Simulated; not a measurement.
# Li3Sn3, a composed functional: a self-consistent calculation at fixed positions

Program: an electronic-structure code (development build), plane waves with its own PAW datasets. The cell matches entry 7221163 of the Crystallography Open Database, at 0.991 times its volume per atom.

## Input

Lengths are in Å, energies in eV and positions fractional. Keys for the starting density, mixing and convergence are left out.

```yaml
crystal:
  lattice:
    - [5.15358115, 0.0, 0.0]
    - [0.0, 3.16990098, 0.0]
    - [-1.93178551, 0.0, 7.46966233]
  atoms:
    - { symbol: Li, position: [0.263, 0.5, 0.336] }
    - { symbol: Li, position: [0.737, 0.5, 0.664] }
    - { symbol: Sn, position: [0.234, 0.0, 0.66] }
    - { symbol: Sn, position: [0.766, 0.0, 0.34] }
    - { symbol: Li, position: [0.5, 0.5, 0.0] }
    - { symbol: Sn, position: [0.0, 0.0, 0.0] }
kpoints:
  mp_grid: { grid: [4, 6, 3], shift: [0.5, 0.0, 0.5] }
magnetization:
  spin_polarized: false
scf:
  occupations: { method: gaussian, width: 0.0554 }
  lower_state_search: "off"
hamiltonian:
  pseudopotentials: { kind: paw }
  xc: { exchange: { rpw86: 0.79, b88: 0.21 }, correlation: vwn5 }
basis:
  ecutwfc: 420
```

## Result

- Free energy: -19001.4180 eV per cell, -3166.9030 eV per atom (its zero depends on the PAW datasets)
- Energy extrapolated to zero smearing: -19001.4164 eV per cell
- Valence electrons: 51
- k-points at the start of the run: 24
- Spin: not polarised

Electrons near each atom are the smooth valence density's integral over a sphere (radii in Å: Li 1.40, Sn 1.40). The spheres may overlap, only waves up to 11 Å⁻¹ are summed, and the values aren't ionic charges.

| Atom | Electrons |
|---|---|
| Li 1 | 2.63 |
| Li 2 | 2.63 |
| Sn 3 | 12.34 |
| Sn 4 | 12.34 |
| Li 5 | 2.59 |
| Sn 6 | 12.31 |

Long-wave Fourier components of the smooth valence density, as its integral over the cell times exp(-iG·r), in electrons:

| h k l | d, Å | Re | Im |
|---|---|---|---|
| 0 0 1 | 7.470 | -0.98 | 0.00 |
| 1 0 0 | 4.989 | 10.7 | 0.00 |
| 1 0 -1 | 4.732 | -6.76 | 0.00 |
| 1 0 1 | 3.739 | 19.5 | 0.00 |
| 0 0 2 | 3.735 | 1.55 | 0.00 |
| 1 0 -2 | 3.430 | 19.5 | 0.00 |
| 0 1 0 | 3.170 | 20.2 | 0.00 |
| 0 1 1 | 2.918 | -0.53 | 0.00 |
| 0 1 -1 | 2.918 | -0.53 | 0.00 |
| 1 0 2 | 2.685 | -5.12 | 0.00 |
| 1 1 0 | 2.676 | 10.8 | 0.00 |
| 1 -1 0 | 2.676 | 10.8 | 0.00 |
| 1 1 -1 | 2.634 | -7.04 | 0.00 |
| 1 -1 -1 | 2.634 | -7.04 | 0.00 |

This state isn't known to be the ground state.
